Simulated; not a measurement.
# As4Cd2, PBE: a self-consistent calculation at fixed positions

Program: an electronic-structure code (development build), plane waves with its own PAW datasets. The cell is a known structure type with other elements put in, then strained and with its atoms displaced. It was generated, and needn't be a real material.

## Input

Lengths are in Å, energies in eV and positions fractional. Keys for the starting density, mixing and convergence are left out.

```yaml
crystal:
  lattice:
    - [-0.004823, 3.51278, -0.043017]
    - [4.704645, -1.762917, -0.004732]
    - [-0.666581, 1.844984, -7.27587]
  atoms:
    - { symbol: As, position: [0.545144, 0.759357, 0.603104] }
    - { symbol: As, position: [0.392929, 0.194081, 0.379454] }
    - { symbol: As, position: [0.173483, 0.271659, 0.984376] }
    - { symbol: As, position: [0.840509, 0.696974, 0.025191] }
    - { symbol: Cd, position: [0.830401, 0.386243, 0.752255] }
    - { symbol: Cd, position: [0.169622, 0.646113, 0.255528] }
kpoints:
  mp_grid: { grid: [6, 4, 3], shift: [0.5, 0.5, 0.0] }
magnetization:
  spin_polarized: false
scf:
  occupations: { method: fermi_dirac }
  lower_state_search: "off"
hamiltonian:
  pseudopotentials: { kind: paw }
  xc: pbe
basis:
  ecutwfc: 420
```

## Result

- Free energy: -35928.9988 eV per cell, -5988.1665 eV per atom (its zero depends on the PAW datasets)
- Energy extrapolated to zero smearing: -35928.9435 eV per cell
- Valence electrons: 100
- k-points at the start of the run: 36
- Spin: not polarised

Electrons near each atom are the smooth valence density's integral over a sphere (radii in Å: As 1.40, Cd 1.40). The spheres may overlap, only waves up to 11 Å⁻¹ are summed, and the values aren't ionic charges.

| Atom | Electrons |
|---|---|
| As 1 | 13.80 |
| As 2 | 13.77 |
| As 3 | 14.19 |
| As 4 | 14.36 |
| Cd 5 | 19.08 |
| Cd 6 | 19.07 |

Long-wave Fourier components of the smooth valence density, as its integral over the cell times exp(-iG·r), in electrons:

| h k l | d, Å | Re | Im |
|---|---|---|---|
| 0 0 1 | 7.256 | 5.93 | -1.97 |
| 0 1 0 | 4.685 | -23.4 | 2.51 |
| 0 1 -1 | 4.099 | -19.9 | 1.73 |
| 0 1 1 | 3.791 | 2.29 | -6.59 |
| 0 0 2 | 3.628 | -4.72 | 0.56 |
| 1 -1 1 | 3.245 | 3.03 | -3.52 |
| 1 0 0 | 3.212 | 5.89 | -4.03 |
| 1 0 1 | 3.202 | -4.25 | 1.62 |
| 1 -1 0 | 3.172 | -6.31 | -4.62 |
| 0 1 -2 | 2.995 | -9.27 | -3.18 |
| 1 -1 2 | 2.789 | 53.0 | 2.25 |
| 0 1 2 | 2.757 | 35.4 | 2.25 |
| 1 0 -1 | 2.728 | 47.1 | 2.98 |
| 1 0 2 | 2.710 | 6.87 | 0.92 |

This state isn't known to be the ground state.
